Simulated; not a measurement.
# SrZrO3, PBE: a self-consistent calculation at fixed positions

Program: an electronic-structure code (development build), plane waves with its own PAW datasets. The cell is strained, with displaced atoms. It was generated, and needn't be a real material.

## Input

Lengths are in Å, energies in eV and positions fractional. Keys for the starting density, mixing and convergence are left out.

```yaml
crystal:
  lattice:
    - [4.071833, -0.022733, 0.019251]
    - [-0.022733, 4.207353, 0.024993]
    - [0.019251, 0.024993, 4.070717]
  atoms:
    - { symbol: Sr, position: [0.494315, 0.465003, 0.532142] }
    - { symbol: Zr, position: [0.987895, 0.988704, 0.00366] }
    - { symbol: O, position: [0.497719, 0.983895, 0.998048] }
    - { symbol: O, position: [0.002115, 0.507781, 0.00284] }
    - { symbol: O, position: [0.987628, 0.986556, 0.490606] }
kpoints:
  mp_grid: { grid: [5, 4, 5], shift: [0.5, 0.5, 0.5] }
magnetization:
  spin_polarized: false
scf:
  occupations: { method: fermi_dirac }
  lower_state_search: "off"
hamiltonian:
  pseudopotentials: { kind: paw }
  xc: pbe
basis:
  ecutwfc: 420
```

## Result

- Free energy: -9438.9261 eV per cell, -1887.7852 eV per atom (its zero depends on the PAW datasets)
- Energy extrapolated to zero smearing: -9438.9261 eV per cell
- Valence electrons: 40
- k-points at the start of the run: 50
- Spin: not polarised

Electrons near each atom are the smooth valence density's integral over a sphere (radii in Å: Sr 1.40, Zr 1.40, O 0.95). The spheres may overlap, only waves up to 11 Å⁻¹ are summed, and the values aren't ionic charges.

| Atom | Electrons |
|---|---|
| Sr 1 | 7.98 |
| Zr 2 | 10.74 |
| O 3 | 5.77 |
| O 4 | 5.73 |
| O 5 | 5.77 |

Long-wave Fourier components of the smooth valence density, as the integral over the cell of the density times exp(-iG·r), in electrons:

| h k l | d, Å | Re | Im |
|---|---|---|---|
| 0 1 0 | 4.207 | 7.02 | 0.42 |
| 1 0 0 | 4.072 | 6.80 | 0.64 |
| 0 0 1 | 4.070 | 6.97 | 0.73 |
| 0 1 1 | 2.943 | 5.79 | 0.52 |
| 1 -1 0 | 2.942 | 5.70 | -0.60 |
| 1 1 0 | 2.910 | 5.44 | 2.46 |
| 0 1 -1 | 2.908 | 5.24 | 2.80 |
| 1 0 1 | 2.892 | 5.58 | -1.31 |
| 1 0 -1 | 2.865 | 5.38 | 1.52 |
| 1 -1 -1 | 2.386 | -10.3 | 0.49 |
| 1 1 1 | 2.384 | -10.2 | -0.65 |
| 1 -1 1 | 2.383 | -10.0 | 1.19 |
| 1 1 -1 | 2.350 | -9.81 | -1.30 |
| 0 2 0 | 2.103 | 15.6 | 2.47 |

This state isn't known to be the ground state.
